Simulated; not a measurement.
# Nb2Sn2Ca2, r2SCAN: a self-consistent calculation at fixed positions

Program: an electronic-structure code (development build), plane waves with its own PAW datasets. The cell is a known structure type with other elements put in, at an estimated volume. It was generated, and needn't be a real material.

## Input

Lengths are in Å, energies in eV and positions fractional. Keys for the starting density, mixing and convergence are left out.

```yaml
crystal:
  lattice:
    - [4.604759, 0.0, 0.0]
    - [0.0, 4.604759, 0.0]
    - [0.0, 0.0, 7.709172]
  atoms:
    - { symbol: Nb, position: [0.0, 0.0, 0.0] }
    - { symbol: Nb, position: [0.5, 0.5, 0.0] }
    - { symbol: Sn, position: [0.0, 0.5, 0.737] }
    - { symbol: Sn, position: [0.5, 0.0, 0.263] }
    - { symbol: Ca, position: [0.0, 0.5, 0.168] }
    - { symbol: Ca, position: [0.5, 0.0, 0.832] }
kpoints:
  mp_grid: { grid: [4, 4, 3], shift: [0.5, 0.5, 0.0] }
magnetization:
  spin_polarized: false
scf:
  occupations: { method: fermi_dirac }
  lower_state_search: "off"
hamiltonian:
  pseudopotentials: { kind: paw }
  xc: r2scan
basis:
  ecutwfc: 500
```

## Result

- Free energy: -24842.8759 eV per cell, -4140.4793 eV per atom (its zero depends on the PAW datasets)
- Energy extrapolated to zero smearing: -24842.7723 eV per cell
- Valence electrons: 74
- k-points at the start of the run: 6
- Spin: not polarised

Electrons near each atom are the smooth valence density's integral over a sphere (radii in Å: Nb 1.40, Sn 1.40, Ca 1.40). The spheres may overlap, only waves up to 11 Å⁻¹ are summed, and the values aren't ionic charges.

| Atom | Electrons |
|---|---|
| Nb 1 | 11.52 |
| Nb 2 | 11.52 |
| Sn 3 | 12.27 |
| Sn 4 | 12.27 |
| Ca 5 | 8.91 |
| Ca 6 | 8.91 |

Long-wave Fourier components of the smooth valence density, as its integral over the cell times exp(-iG·r), in electrons:

| h k l | d, Å | Re | Im |
|---|---|---|---|
| 0 0 1 | 7.709 | 30.0 | 0.00 |
| 0 1 1 | 3.953 | 0.00 | -8.12 |
| 0 1 -1 | 3.953 | 0.00 | 8.12 |
| 1 0 1 | 3.953 | 0.00 | 8.12 |
| 1 0 -1 | 3.953 | 0.00 | -8.12 |
| 0 0 2 | 3.855 | -8.97 | 0.00 |
| 1 1 0 | 3.256 | -14.5 | 0.00 |
| 1 -1 0 | 3.256 | -14.5 | 0.00 |
| 1 1 1 | 2.999 | 9.24 | 0.00 |
| 1 1 -1 | 2.999 | 9.24 | 0.00 |
| 1 -1 1 | 2.999 | 9.24 | 0.00 |
| 1 -1 -1 | 2.999 | 9.24 | 0.00 |
| 0 1 2 | 2.956 | 0.00 | 12.2 |
| 0 1 -2 | 2.956 | 0.00 | -12.2 |

This state isn't known to be the ground state.
